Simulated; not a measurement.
# N2C2OH6, a composed functional: a self-consistent calculation at fixed positions

Program: an electronic-structure code (development build), plane waves with its own PAW datasets. The system is an isolated atom, molecule or cluster in a periodic box.

## Input

Lengths are in Å, energies in eV and positions fractional. Keys for the starting density, mixing and convergence are left out.

```yaml
crystal:
  lattice:
    - [10.155744, 0.0, 0.0]
    - [0.0, 11.20768, 0.0]
    - [0.0, 0.0, 9.35959]
  atoms:
    - { symbol: "N", position: [0.576085155, 0.509082135, 0.613464014] }
    - { symbol: "N", position: [0.516410484, 0.516984057, 0.473096641] }
    - { symbol: C, position: [0.42181541, 0.625298677, 0.481134692] }
    - { symbol: O, position: [0.356233678, 0.63533175, 0.582446707] }
    - { symbol: C, position: [0.43719641, 0.406592032, 0.476793074] }
    - { symbol: H, position: [0.643766322, 0.442911599, 0.603677757] }
    - { symbol: H, position: [0.639556051, 0.579066165, 0.612891477] }
    - { symbol: H, position: [0.440787971, 0.677201864, 0.40560843] }
    - { symbol: H, position: [0.495939013, 0.322798136, 0.475728769] }
    - { symbol: H, position: [0.364039348, 0.418348514, 0.558651715] }
    - { symbol: H, position: [0.375475917, 0.413035809, 0.386535986] }
kpoints:
  mp_grid: { grid: [1, 1, 1], shift: [0.0, 0.0, 0.0] }
magnetization:
  spin_polarized: false
scf:
  occupations: { method: fermi_dirac }
  lower_state_search: "off"
hamiltonian:
  pseudopotentials: { kind: paw }
  xc: { exchange: slater, correlation: pbe }
basis:
  ecutwfc: 420
```

## Result

- Free energy: -1844.3602 eV per cell, -167.6691 eV per atom (its zero depends on the PAW datasets)
- Energy extrapolated to zero smearing: -1844.3601 eV per cell
- Valence electrons: 30
- k-points at the start of the run: 1
- Spin: not polarised

Electrons near each atom are the smooth valence density's integral over a sphere (radii in Å: N 1.02, C 1.06, O 0.95, H 0.66). The spheres may overlap, only waves up to 11 Å⁻¹ are summed, and the values aren't ionic charges.

| Atom | Electrons |
|---|---|
| N 1 | 5.46 |
| N 2 | 5.38 |
| C 3 | 5.44 |
| O 4 | 5.98 |
| C 5 | 4.72 |
| H 6 | 0.96 |
| H 7 | 0.97 |
| H 8 | 1.07 |
| H 9 | 0.82 |
| H 10 | 0.87 |
| H 11 | 0.91 |

Long-wave Fourier components of the smooth valence density, as its integral over the cell times exp(-iG·r), in electrons:

| h k l | d, Å | Re | Im |
|---|---|---|---|
| 0 1 0 | 11.208 | -23.8 | 4.94 |
| 1 0 0 | 10.156 | -23.9 | -5.50 |
| 0 0 1 | 9.360 | -25.5 | 4.59 |
| 1 1 0 | 7.526 | 22.4 | -0.35 |
| 1 -1 0 | 7.526 | 16.1 | 5.84 |
| 0 1 1 | 7.184 | 17.9 | -8.04 |
| 0 1 -1 | 7.184 | 22.3 | -0.12 |
| 1 0 1 | 6.883 | 20.0 | 2.40 |
| 1 0 -1 | 6.883 | 21.0 | 8.04 |
| 1 1 1 | 5.865 | -16.9 | 3.82 |
| 1 1 -1 | 5.865 | -21.3 | -4.37 |
| 1 -1 1 | 5.865 | -14.0 | -4.24 |
| 1 -1 -1 | 5.865 | -13.3 | -6.49 |
| 0 2 0 | 5.604 | 10.5 | -5.70 |

This state isn't known to be the ground state.
